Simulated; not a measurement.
# Ir2LiGa4, r2SCAN: a self-consistent calculation at fixed positions

Program: an electronic-structure code (development build), plane waves with its own PAW datasets. The cell is a crystal's, with a point defect. It was generated, and needn't be a real material.

## Input

Lengths are in Å, energies in eV and positions fractional. Keys for the starting density, mixing and convergence are left out.

```yaml
crystal:
  lattice:
    - [-3.149371, -0.034024, 3.018619]
    - [3.180041, -0.082833, 3.049289]
    - [-0.048809, 6.069511, -0.116857]
  atoms:
    - { symbol: Ir, position: [0.995888, 0.000575, 0.005863] }
    - { symbol: Ir, position: [0.492891, 0.505712, 0.504622] }
    - { symbol: Li, position: [0.997271, 0.006662, 0.500871] }
    - { symbol: Ga, position: [0.00122, 0.488751, 0.25268] }
    - { symbol: Ga, position: [0.495216, 0.996509, 0.75883] }
    - { symbol: Ga, position: [0.005025, 0.505152, 0.750493] }
    - { symbol: Ga, position: [0.495824, 0.999143, 0.255052] }
kpoints:
  mp_grid: { grid: [4, 4, 3], shift: [0.0, 0.5, 0.0] }
magnetization:
  spin_polarized: false
scf:
  occupations: { method: fermi_dirac, width: 0.0663 }
  lower_state_search: "off"
hamiltonian:
  pseudopotentials: { kind: paw }
  xc: r2scan
basis:
  ecutwfc: 500
```

## Result

- Free energy: -39266.5689 eV per cell, -5609.5098 eV per atom (its zero depends on the PAW datasets)
- Energy extrapolated to zero smearing: -39266.5494 eV per cell
- Valence electrons: 89
- k-points at the start of the run: 24
- Spin: not polarised

Electrons near each atom are the smooth valence density's integral over a sphere (radii in Å: Ir 1.40, Li 1.40, Ga 1.40). The spheres may overlap, only waves up to 11 Å⁻¹ are summed, and the values aren't ionic charges.

| Atom | Electrons |
|---|---|
| Ir 1 | 16.04 |
| Ir 2 | 16.05 |
| Li 3 | 2.98 |
| Ga 4 | 12.09 |
| Ga 5 | 12.08 |
| Ga 6 | 12.07 |
| Ga 7 | 12.08 |

Long-wave Fourier components of the smooth valence density, as its integral over the cell times exp(-iG·r), in electrons:

| h k l | d, Å | Re | Im |
|---|---|---|---|
| 0 0 1 | 6.066 | -2.41 | -0.12 |
| 0 1 0 | 4.399 | 2.27 | 0.21 |
| 1 0 0 | 4.358 | 2.24 | -1.24 |
| 0 1 -1 | 3.628 | 23.0 | 0.44 |
| 1 0 -1 | 3.568 | 20.5 | 1.53 |
| 1 0 1 | 3.511 | 20.8 | 0.04 |
| 0 1 1 | 3.498 | 20.0 | -1.13 |
| 1 -1 0 | 3.164 | -14.3 | 1.74 |
| 0 0 2 | 3.033 | -14.3 | 0.60 |
| 1 1 0 | 3.032 | -14.3 | -0.49 |
| 1 -1 1 | 2.824 | -1.25 | -0.70 |
| 1 -1 -1 | 2.788 | -2.36 | -0.52 |
| 1 1 -1 | 2.755 | -0.90 | 0.20 |
| 1 1 1 | 2.671 | -2.67 | 0.10 |

This state isn't known to be the ground state.
